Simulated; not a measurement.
# GdCr, a composed functional: a self-consistent calculation at fixed positions

Program: an electronic-structure code (development build), plane waves with its own PAW datasets. The cell is a known structure type with other elements put in, at an estimated volume. It was generated, and needn't be a real material.

## Input

Lengths are in Å, energies in eV and positions fractional. Keys for the starting density, mixing and convergence are left out.

```yaml
crystal:
  lattice:
    - [0.0, 2.81508758, 2.81508758]
    - [2.81508758, 0.0, 2.81508758]
    - [2.81508758, 2.81508758, 0.0]
  atoms:
    - { symbol: Gd, position: [0.0, 0.0, 0.0] }
    - { symbol: Cr, position: [0.5, 0.5, 0.5] }
kpoints:
  mp_grid: { grid: [6, 6, 6], shift: [0.0, 0.0, 0.0] }
magnetization:
  spin_polarized: false
scf:
  occupations: { method: cold, width: 0.0113 }
  lower_state_search: "off"
hamiltonian:
  pseudopotentials: { kind: paw }
  xc: { exchange: { pbe: 0.18, b88: 0.82 }, correlation: lda }
basis:
  ecutwfc: 420
```

## Result

- Free energy: -12829.2462 eV per cell, -6414.6231 eV per atom (its zero depends on the PAW datasets)
- Energy extrapolated to zero smearing: -12829.2461 eV per cell
- Valence electrons: 32
- k-points at the start of the run: 16
- Spin: not polarised

Electrons near each atom are the smooth valence density's integral over a sphere (radii in Å: Gd 1.40, Cr 1.40). The spheres may overlap, only waves up to 11 Å⁻¹ are summed, and the values aren't ionic charges.

| Atom | Electrons |
|---|---|
| Gd 1 | 16.11 |
| Cr 2 | 13.30 |

Long-wave Fourier components of the smooth valence density, as its integral over the cell times exp(-iG·r), in electrons:

| h k l | d, Å | Re | Im |
|---|---|---|---|
| 0 1 0 | 3.251 | 1.35 | 0.00 |
| 1 0 0 | 3.251 | 1.35 | 0.00 |
| 1 1 1 | 3.251 | 1.35 | 0.00 |
| 0 0 1 | 3.251 | 1.35 | 0.00 |
| 0 1 1 | 2.815 | 19.0 | 0.00 |
| 1 0 1 | 2.815 | 19.0 | 0.00 |
| 1 1 0 | 2.815 | 19.0 | 0.00 |
| 1 2 1 | 1.991 | 13.2 | 0.00 |
| 2 1 1 | 1.991 | 13.2 | 0.00 |
| 1 1 2 | 1.991 | 13.2 | 0.00 |
| 1 -1 0 | 1.991 | 13.2 | 0.00 |
| 0 1 -1 | 1.991 | 13.2 | 0.00 |
| 1 0 -1 | 1.991 | 13.2 | 0.00 |
| 1 2 2 | 1.698 | -0.59 | 0.00 |

A later search on this cell and these settings reached a state 4.6 meV per atom lower, so the state above isn't the ground state.
